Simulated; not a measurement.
# Pt4Lu, PBE: a self-consistent calculation at fixed positions

Program: an electronic-structure code (development build), plane waves with its own PAW datasets. The cell is a known structure type with other elements put in, then strained and with its atoms displaced. It was generated, and needn't be a real material.

## Input

Lengths are in Å, energies in eV and positions fractional. Keys for the starting density, mixing and convergence are left out.

```yaml
crystal:
  lattice:
    - [0.01673, -0.001238, 3.96655]
    - [3.15224, -3.169538, 1.997686]
    - [3.129557, 3.163585, -1.97085]
  atoms:
    - { symbol: Pt, position: [0.376369, 0.770618, 0.572378] }
    - { symbol: Pt, position: [0.192987, 0.397047, 0.767487] }
    - { symbol: Pt, position: [0.625753, 0.185932, 0.385775] }
    - { symbol: Pt, position: [0.848956, 0.552524, 0.186126] }
    - { symbol: Lu, position: [0.013099, 0.997693, 0.015458] }
kpoints:
  mp_grid: { grid: [5, 4, 4], shift: [0.5, 0.5, 0.0] }
magnetization:
  spin_polarized: false
scf:
  occupations: { method: fermi_dirac }
  lower_state_search: "off"
hamiltonian:
  pseudopotentials: { kind: paw }
  xc: pbe
basis:
  ecutwfc: 420
```

## Result

- Free energy: -64827.0460 eV per cell, -12965.4092 eV per atom (its zero depends on the PAW datasets)
- Energy extrapolated to zero smearing: -64826.9771 eV per cell
- Valence electrons: 97
- k-points at the start of the run: 40
- Spin: not polarised

Electrons near each atom are the smooth valence density's integral over a sphere (radii in Å: Pt 1.40, Lu 1.40). The spheres may overlap, only waves up to 11 Å⁻¹ are summed, and the values aren't ionic charges.

| Atom | Electrons |
|---|---|
| Pt 1 | 17.15 |
| Pt 2 | 17.14 |
| Pt 3 | 17.20 |
| Pt 4 | 17.22 |
| Lu 5 | 23.36 |

Long-wave Fourier components of the smooth valence density, as its integral over the cell times exp(-iG·r), in electrons:

| h k l | d, Å | Re | Im |
|---|---|---|---|
| 0 1 0 | 4.464 | 3.36 | -2.64 |
| 0 0 1 | 4.455 | 4.28 | -4.06 |
| 1 1 0 | 3.367 | 10.2 | -0.24 |
| 1 1 -1 | 3.362 | 4.84 | -0.36 |
| 1 0 0 | 3.361 | 12.5 | -2.88 |
| 1 0 -1 | 3.341 | 6.18 | 4.42 |
| 0 1 -1 | 3.166 | 9.34 | 1.81 |
| 0 1 1 | 3.141 | 6.10 | -4.46 |
| 1 2 -1 | 2.308 | 6.06 | -0.72 |
| 1 2 0 | 2.305 | 44.7 | 6.24 |
| 1 0 1 | 2.305 | 45.1 | -0.39 |
| 1 1 1 | 2.302 | 3.34 | -4.12 |
| 1 -1 0 | 2.299 | 0.45 | 0.58 |
| 1 1 -2 | 2.297 | 45.0 | -4.46 |

This state isn't known to be the ground state.
